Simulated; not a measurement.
# Fe6Si2H4PtNa2, PBE: a self-consistent calculation at fixed positions

Program: an electronic-structure code (development build), plane waves with its own PAW datasets. The cell is a stack of two films. It was generated, and needn't be a real material.

## Input

Lengths are in Å, energies in eV and positions fractional. Keys for the starting density, mixing and convergence are left out.

```yaml
crystal:
  lattice:
    - [5.075837, -0.028051, 0.081038]
    - [-2.447137, 4.456454, -0.078263]
    - [0.148866, -0.08279, 9.37888]
  atoms:
    - { symbol: Fe, position: [0.830968, 0.175496, 0.342249] }
    - { symbol: Fe, position: [0.175855, 0.359838, 0.114287] }
    - { symbol: Fe, position: [0.331295, 0.667169, 0.302867] }
    - { symbol: Fe, position: [0.207774, 0.870756, 0.094469] }
    - { symbol: Fe, position: [0.865804, 0.64496, 0.313006] }
    - { symbol: Fe, position: [0.697389, 0.335415, 0.101026] }
    - { symbol: Si, position: [0.338262, 0.156054, 0.362473] }
    - { symbol: Si, position: [0.699516, 0.820285, 0.136901] }
    - { symbol: H, position: [0.396938, 0.932522, 0.826818] }
    - { symbol: H, position: [0.977543, 0.533337, 0.826861] }
    - { symbol: H, position: [0.117381, 0.361866, 0.630811] }
    - { symbol: H, position: [0.556868, 0.784799, 0.608507] }
    - { symbol: Pt, position: [0.254976, 0.631376, 0.69299] }
    - { symbol: Na, position: [0.630549, 0.325776, 0.624646] }
    - { symbol: Na, position: [0.932647, 0.994587, 0.826628] }
kpoints:
  mp_grid: { grid: [4, 4, 2], shift: [0.0, 0.5, 0.0] }
magnetization:
  spin_polarized: false
scf:
  occupations: { method: fermi_dirac }
  lower_state_search: "off"
hamiltonian:
  pseudopotentials: { kind: paw }
  xc: pbe
basis:
  ecutwfc: 420
```

## Result

- Free energy: -43708.0673 eV per cell, -2913.8712 eV per atom (its zero depends on the PAW datasets)
- Energy extrapolated to zero smearing: -43707.7403 eV per cell
- Valence electrons: 144
- k-points at the start of the run: 16
- Spin: not polarised

Electrons near each atom are the smooth valence density's integral over a sphere (radii in Å: Fe 1.40, Si 1.40, H 0.66, Pt 1.40, Na 1.40). The spheres may overlap, only waves up to 11 Å⁻¹ are summed, and the values aren't ionic charges.

| Atom | Electrons |
|---|---|
| Fe 1 | 15.76 |
| Fe 2 | 15.83 |
| Fe 3 | 16.08 |
| Fe 4 | 15.68 |
| Fe 5 | 15.99 |
| Fe 6 | 15.69 |
| Si 7 | 3.27 |
| Si 8 | 3.78 |
| H 9 | 0.62 |
| H 10 | 0.65 |
| H 11 | 1.04 |
| H 12 | 0.76 |
| Pt 13 | 17.57 |
| Na 14 | 8.36 |
| Na 15 | 8.26 |

Long-wave Fourier components of the smooth valence density, as its integral over the cell times exp(-iG·r), in electrons:

| h k l | d, Å | Re | Im |
|---|---|---|---|
| 0 0 1 | 9.374 | 8.75 | -42.1 |
| 0 0 2 | 4.687 | -32.0 | -19.9 |
| 0 1 0 | 4.442 | -19.0 | 2.99 |
| 1 0 0 | 4.435 | 13.6 | -8.16 |
| 1 -1 0 | 4.377 | -26.9 | 6.42 |
| 0 1 -1 | 4.042 | 9.58 | -13.4 |
| 1 0 1 | 4.039 | 13.7 | -18.3 |
| 1 -1 1 | 4.022 | 0.76 | -1.41 |
| 0 1 1 | 3.987 | 4.18 | 0.27 |
| 1 0 -1 | 3.979 | -0.74 | -3.76 |
| 1 -1 -1 | 3.912 | 8.47 | -17.3 |
| 1 -1 2 | 3.259 | -8.43 | -4.83 |
| 1 0 2 | 3.253 | -28.6 | 15.6 |
| 0 1 -2 | 3.253 | 22.7 | -34.5 |

This state isn't known to be the ground state.
